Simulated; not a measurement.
# ZrBa2Cu2S5, r2SCAN: a self-consistent calculation at fixed positions

Program: an electronic-structure code (development build), plane waves with its own PAW datasets. The cell is a known structure type with other elements put in, then strained and with its atoms displaced. It was generated, and needn't be a real material.

## Input

Lengths are in Å, energies in eV and positions fractional. Keys for the starting density, mixing and convergence are left out.

```yaml
crystal:
  lattice:
    - [0.114386, 4.048227, 0.086071]
    - [6.583482, -1.835667, -0.028354]
    - [-2.601248, 1.773199, -8.217061]
  atoms:
    - { symbol: Zr, position: [0.962782, 0.038703, 0.013879] }
    - { symbol: Ba, position: [0.239696, 0.665497, 0.308002] }
    - { symbol: Ba, position: [0.819307, 0.329975, 0.700123] }
    - { symbol: Cu, position: [0.562547, 0.809289, 0.694328] }
    - { symbol: Cu, position: [0.440452, 0.191143, 0.286188] }
    - { symbol: S, position: [0.145407, 0.968783, 0.676963] }
    - { symbol: S, position: [0.910926, 0.028142, 0.296387] }
    - { symbol: S, position: [0.400455, 0.724063, 0.948534] }
    - { symbol: S, position: [0.561606, 0.305747, 0.064728] }
    - { symbol: S, position: [0.444511, 0.472031, 0.508631] }
kpoints:
  mp_grid: { grid: [5, 3, 3], shift: [0.0, 0.5, 0.0] }
magnetization:
  spin_polarized: false
scf:
  occupations: { method: cold, width: 0.0566 }
  lower_state_search: "off"
hamiltonian:
  pseudopotentials: { kind: paw }
  xc: r2scan
basis:
  ecutwfc: 500
```

## Result

- Free energy: -33931.1324 eV per cell, -3393.1132 eV per atom (its zero depends on the PAW datasets)
- Energy extrapolated to zero smearing: -33931.1324 eV per cell
- Valence electrons: 100
- k-points at the start of the run: 23
- Spin: not polarised

Electrons near each atom are the smooth valence density's integral over a sphere (radii in Å: Zr 1.40, Ba 1.40, Cu 1.40, S 1.32). The spheres may overlap, only waves up to 11 Å⁻¹ are summed, and the values aren't ionic charges.

| Atom | Electrons |
|---|---|
| Zr 1 | 9.80 |
| Ba 2 | 7.38 |
| Ba 3 | 7.40 |
| Cu 4 | 18.71 |
| Cu 5 | 18.98 |
| S 6 | 5.46 |
| S 7 | 5.55 |
| S 8 | 5.34 |
| S 9 | 5.48 |
| S 10 | 5.57 |

Long-wave Fourier components of the smooth valence density, as its integral over the cell times exp(-iG·r), in electrons:

| h k l | d, Å | Re | Im |
|---|---|---|---|
| 0 0 1 | 8.249 | -4.71 | -1.80 |
| 0 1 0 | 6.313 | 17.3 | -2.97 |
| 0 1 -1 | 5.975 | 31.8 | -2.29 |
| 0 1 1 | 4.404 | -18.9 | -3.90 |
| 0 0 2 | 4.124 | -23.6 | -6.29 |
| 0 1 -2 | 4.072 | -15.6 | 3.41 |
| 1 0 0 | 3.911 | -24.8 | -1.56 |
| 1 -1 1 | 3.750 | -22.5 | -1.62 |
| 1 0 1 | 3.681 | -3.78 | 3.34 |
| 1 -1 0 | 3.664 | 3.89 | 4.50 |
| 1 0 -1 | 3.403 | 23.3 | 1.44 |
| 0 2 -1 | 3.306 | 30.7 | -4.13 |
| 1 -1 2 | 3.208 | 18.4 | 2.19 |
| 0 2 0 | 3.156 | -17.1 | -0.87 |

This state isn't known to be the ground state.
